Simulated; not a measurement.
# O2FeH4P2, PBE0: a self-consistent calculation at fixed positions

Program: an electronic-structure code (development build), plane waves with its own PAW datasets. The cell is a known structure type with other elements put in, at an estimated volume. It was generated, and needn't be a real material.

## Input

Lengths are in Å, energies in eV and positions fractional. Keys for the starting density, mixing and convergence are left out.

```yaml
crystal:
  lattice:
    - [3.436335, 3.981408, 0.0]
    - [3.436335, -3.981408, 0.0]
    - [0.486737, 0.0, -3.377742]
  atoms:
    - { symbol: O, position: [0.2419, 0.7581, 0.0] }
    - { symbol: O, position: [0.7581, 0.2419, 0.0] }
    - { symbol: Fe, position: [0.0, 0.0, 0.0] }
    - { symbol: H, position: [0.3866, 0.7704, 0.8558] }
    - { symbol: H, position: [0.2296, 0.6134, 0.1442] }
    - { symbol: H, position: [0.6134, 0.2296, 0.1442] }
    - { symbol: H, position: [0.7704, 0.3866, 0.8558] }
    - { symbol: P, position: [0.2381, 0.2381, 0.4396] }
    - { symbol: P, position: [0.7619, 0.7619, 0.5604] }
kpoints:
  mp_grid: { grid: [2, 2, 4], shift: [0, 0, 0] }
magnetization:
  spin_polarized: false
scf:
  occupations: { method: methfessel_paxton, width: 0.2804 }
hamiltonian:
  pseudopotentials: { kind: paw }
  xc: pbe0
basis:
  ecutwfc: 420
```

## Result

The hybrid ran on the mesh above. Its free energy and density were then corrected to a 4×4×5 mesh, by adding the change that a PBE run showed between the two meshes.

- Free energy: -7183.5420 eV per cell, -798.1713 eV per atom (its zero depends on the PAW datasets)
- Valence electrons: 42
- k-points at the start of the run: 9
- Spin: not polarised

Electrons near each atom are the smooth valence density's integral over a sphere (radii in Å: O 0.95, Fe 1.40, H 0.66, P 1.39). The spheres may overlap, only waves up to 11 Å⁻¹ are summed, and the values aren't ionic charges.

| Atom | Electrons |
|---|---|
| O 1 | 6.28 |
| O 2 | 6.28 |
| Fe 3 | 16.33 |
| H 4 | 1.41 |
| H 5 | 1.41 |
| H 6 | 1.41 |
| H 7 | 1.41 |
| P 8 | 4.26 |
| P 9 | 4.26 |

Long-wave Fourier components of the smooth valence density, as its integral over the cell times exp(-iG·r), in electrons:

| h k l | d, Å | Re | Im |
|---|---|---|---|
| 0 1 0 | 5.172 | 14.2 | 0.00 |
| 1 0 0 | 5.172 | 14.2 | 0.00 |
| 1 -1 0 | 3.981 | 6.41 | 0.00 |
| 1 1 0 | 3.401 | 18.8 | 0.00 |
| 0 0 1 | 3.378 | 19.1 | 0.00 |
| 0 1 1 | 2.980 | 9.67 | 0.00 |
| 1 0 1 | 2.980 | 9.67 | 0.00 |
| 0 1 -1 | 2.697 | 11.7 | 0.00 |
| 1 0 -1 | 2.697 | 11.7 | 0.00 |
| 1 1 1 | 2.588 | 22.1 | 0.00 |
| 0 2 0 | 2.586 | -0.75 | 0.00 |
| 2 0 0 | 2.586 | -0.75 | 0.00 |
| 1 -1 1 | 2.576 | -0.65 | 0.00 |
| 1 -1 -1 | 2.576 | -0.65 | 0.00 |

This state isn't known to be the ground state.
